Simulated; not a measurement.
# Dy4Co8, PBE: a self-consistent calculation at fixed positions

Program: an electronic-structure code (development build), plane waves with its own PAW datasets. The cell is disordered. It was generated, and needn't be a real material.

## Input

Lengths are in Å, energies in eV and positions fractional. Keys for the starting density, mixing and convergence are left out.

```yaml
crystal:
  lattice:
    - [6.23636, 0.934211, 0.819698]
    - [-0.892586, 5.075313, 0.021963]
    - [-0.585976, -0.976905, 5.872533]
  atoms:
    - { symbol: Dy, position: [0.142216, 0.096147, 0.37324] }
    - { symbol: Dy, position: [0.596925, 0.31532, 0.634009] }
    - { symbol: Dy, position: [0.361404, 0.821432, 0.709657] }
    - { symbol: Dy, position: [0.749, 0.785516, 0.425985] }
    - { symbol: Co, position: [0.721395, 0.893375, 0.911125] }
    - { symbol: Co, position: [0.049849, 0.806806, 0.990611] }
    - { symbol: Co, position: [0.553095, 0.566051, 0.061367] }
    - { symbol: Co, position: [0.964061, 0.156446, 0.776676] }
    - { symbol: Co, position: [0.024858, 0.526057, 0.624246] }
    - { symbol: Co, position: [0.279408, 0.563579, 0.305911] }
    - { symbol: Co, position: [0.231004, 0.432715, 0.928217] }
    - { symbol: Co, position: [0.500095, 0.113046, 0.158194] }
kpoints:
  mp_grid: { grid: [3, 4, 3], shift: [0.5, 0.0, 0.5] }
magnetization:
  spin_polarized: false
scf:
  occupations: { method: fermi_dirac }
  lower_state_search: "off"
hamiltonian:
  pseudopotentials: { kind: paw }
  xc: pbe
basis:
  ecutwfc: 420
```

## Result

- Free energy: -83411.2241 eV per cell, -6950.9353 eV per atom (its zero depends on the PAW datasets)
- Energy extrapolated to zero smearing: -83409.6985 eV per cell
- Valence electrons: 216
- k-points at the start of the run: 19
- Spin: not polarised

Electrons near each atom are the smooth valence density's integral over a sphere (radii in Å: Dy 1.40, Co 1.39). The spheres may overlap, only waves up to 11 Å⁻¹ are summed, and the values aren't ionic charges.

| Atom | Electrons |
|---|---|
| Dy 1 | 18.27 |
| Dy 2 | 18.18 |
| Dy 3 | 18.41 |
| Dy 4 | 18.19 |
| Co 5 | 17.08 |
| Co 6 | 16.88 |
| Co 7 | 16.90 |
| Co 8 | 16.98 |
| Co 9 | 16.98 |
| Co 10 | 16.84 |
| Co 11 | 17.02 |
| Co 12 | 16.58 |

Long-wave Fourier components of the smooth valence density, as its integral over the cell times exp(-iG·r), in electrons:

| h k l | d, Å | Re | Im |
|---|---|---|---|
| 1 0 0 | 6.357 | -3.47 | -13.8 |
| 0 0 1 | 5.923 | 8.38 | 18.4 |
| 0 1 0 | 5.101 | -1.65 | 15.9 |
| 1 0 1 | 4.340 | -21.3 | 15.8 |
| 1 0 -1 | 4.327 | 0.93 | -20.2 |
| 0 1 -1 | 4.163 | -1.24 | 11.0 |
| 1 -1 0 | 4.026 | 14.2 | 19.1 |
| 1 1 0 | 3.933 | 0.56 | 21.2 |
| 0 1 1 | 3.623 | 7.29 | 6.94 |
| 1 -1 1 | 3.518 | -1.20 | -14.0 |
| 1 1 -1 | 3.449 | -1.11 | 11.2 |
| 2 0 0 | 3.179 | 7.17 | -29.3 |
| 1 -1 -1 | 3.169 | 23.6 | 32.3 |
| 1 1 1 | 3.128 | 15.2 | 30.1 |

This state isn't known to be the ground state.
